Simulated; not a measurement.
# BiPt, r2SCAN with spin-orbit coupling: a self-consistent calculation at fixed positions

Program: an electronic-structure code (development build), plane waves with its own PAW datasets. The cell is a known structure type with other elements put in, at an estimated volume. It was generated, and needn't be a real material.

## Input

Lengths are in Å, energies in eV and positions fractional. Keys for the starting density, mixing and convergence are left out.

```yaml
crystal:
  lattice:
    - [0.0, 2.977824, 2.977824]
    - [2.977824, 0.0, 2.977824]
    - [2.977824, 2.977824, 0.0]
  atoms:
    - { symbol: Bi, position: [0.0, 0.0, 0.0] }
    - { symbol: Pt, position: [0.5, 0.5, 0.5] }
kpoints:
  mp_grid: { grid: [5, 5, 5], shift: [0.0, 0.0, 0.0] }
magnetization:
  noncollinear: true
  spin_orbit: true
scf:
  occupations: { method: fermi_dirac }
hamiltonian:
  pseudopotentials: { kind: paw_fr }
  xc: r2scan
basis:
  ecutwfc: 500
```

## Result

- Free energy: -24888.9867 eV per cell, -12444.4934 eV per atom (its zero depends on the PAW datasets)
- Energy extrapolated to zero smearing: -24888.9545 eV per cell
- Valence electrons: 33
- k-points at the start of the run: 10
- Spin: spinor wavefunctions, with every site's spin moment under 0.01 μB

Electrons near each atom are the smooth valence density's integral over a sphere (radii in Å: Bi 1.40, Pt 1.40). The spheres may overlap, only waves up to 11 Å⁻¹ are summed, and the values aren't ionic charges.

| Atom | Electrons |
|---|---|
| Bi 1 | 12.76 |
| Pt 2 | 16.83 |

Long-wave Fourier components of the smooth valence density, as its integral over the cell times exp(-iG·r), in electrons:

| h k l | d, Å | Re | Im |
|---|---|---|---|
| 1 1 1 | 3.438 | -3.21 | 0.00 |
| 0 1 0 | 3.438 | -3.21 | 0.00 |
| 1 0 0 | 3.438 | -3.21 | 0.00 |
| 0 0 1 | 3.438 | -3.21 | 0.00 |
| 0 1 1 | 2.978 | 18.6 | 0.00 |
| 1 0 1 | 2.978 | 18.6 | 0.00 |
| 1 1 0 | 2.978 | 18.6 | 0.00 |
| 0 1 -1 | 2.106 | 11.8 | 0.00 |
| 1 0 -1 | 2.106 | 11.8 | 0.00 |
| 1 1 2 | 2.106 | 11.8 | 0.00 |
| 1 2 1 | 2.106 | 11.8 | 0.00 |
| 1 -1 0 | 2.106 | 11.8 | 0.00 |
| 2 1 1 | 2.106 | 11.8 | 0.00 |
| 0 2 1 | 1.796 | -1.66 | 0.00 |

This state isn't known to be the ground state.
